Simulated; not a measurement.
# F6CdPd, PBE: a self-consistent calculation at fixed positions

Program: an electronic-structure code (development build), plane waves with its own PAW datasets. The cell is a slab in vacuum. It was generated, and needn't be a real material.

## Input

Lengths are in Å, energies in eV and positions fractional. Keys for the starting density, mixing and convergence are left out.

```yaml
crystal:
  lattice:
    - [5.556408, 0.0, 0.0]
    - [-0.423437, -5.085859, 0.0]
    - [0.0, 0.0, 12.421991]
  atoms:
    - { symbol: F, position: [0.52679, 0.760075, 0.277504] }
    - { symbol: F, position: [0.338482, 0.744138, 0.076637] }
    - { symbol: F, position: [0.436733, 0.296122, 0.153676] }
    - { symbol: F, position: [0.884689, 0.601005, 0.087743] }
    - { symbol: F, position: [0.069408, 0.633402, 0.283807] }
    - { symbol: F, position: [0.919768, 0.112237, 0.175764] }
    - { symbol: Cd, position: [0.526039, 0.444993, 0.037601] }
    - { symbol: Pd, position: [0.032068, 0.972251, 0.023627] }
kpoints:
  mp_grid: { grid: [3, 4, 1], shift: [0.5, 0.0, 0.0] }
magnetization:
  spin_polarized: false
scf:
  occupations: { method: fermi_dirac }
  lower_state_search: "off"
hamiltonian:
  pseudopotentials: { kind: paw }
  xc: pbe
basis:
  ecutwfc: 420
```

## Result

- Free energy: -20060.6479 eV per cell, -2507.5810 eV per atom (its zero depends on the PAW datasets)
- Energy extrapolated to zero smearing: -20060.3433 eV per cell
- Valence electrons: 80
- k-points at the start of the run: 7
- Spin: not polarised

Electrons near each atom are the smooth valence density's integral over a sphere (radii in Å: F 0.96, Cd 1.40, Pd 1.40). The spheres may overlap, only waves up to 11 Å⁻¹ are summed, and the values aren't ionic charges.

| Atom | Electrons |
|---|---|
| F 1 | 6.30 |
| F 2 | 6.64 |
| F 3 | 6.81 |
| F 4 | 6.58 |
| F 5 | 6.30 |
| F 6 | 6.44 |
| Cd 7 | 19.57 |
| Pd 8 | 16.78 |

Long-wave Fourier components of the smooth valence density, as its integral over the cell times exp(-iG·r), in electrons:

| h k l | d, Å | Re | Im |
|---|---|---|---|
| 0 0 1 | 12.422 | 52.2 | -39.8 |
| 0 0 2 | 6.211 | 19.2 | -30.9 |
| 1 0 0 | 5.537 | -1.35 | -2.59 |
| 0 1 0 | 5.086 | -7.30 | 7.97 |
| 1 0 1 | 5.058 | -2.53 | 0.04 |
| 1 0 -1 | 5.058 | -0.52 | -2.41 |
| 0 1 1 | 4.707 | 2.60 | 3.78 |
| 0 1 -1 | 4.707 | -9.45 | -6.60 |
| 0 0 3 | 4.141 | 19.5 | -19.0 |
| 1 0 2 | 4.133 | -0.62 | 1.88 |
| 1 0 -2 | 4.133 | -1.67 | -4.01 |
| 0 1 2 | 3.935 | -7.29 | 1.16 |
| 0 1 -2 | 3.935 | 4.63 | -6.19 |
| 1 -1 0 | 3.911 | 20.8 | -10.5 |

This state isn't known to be the ground state.
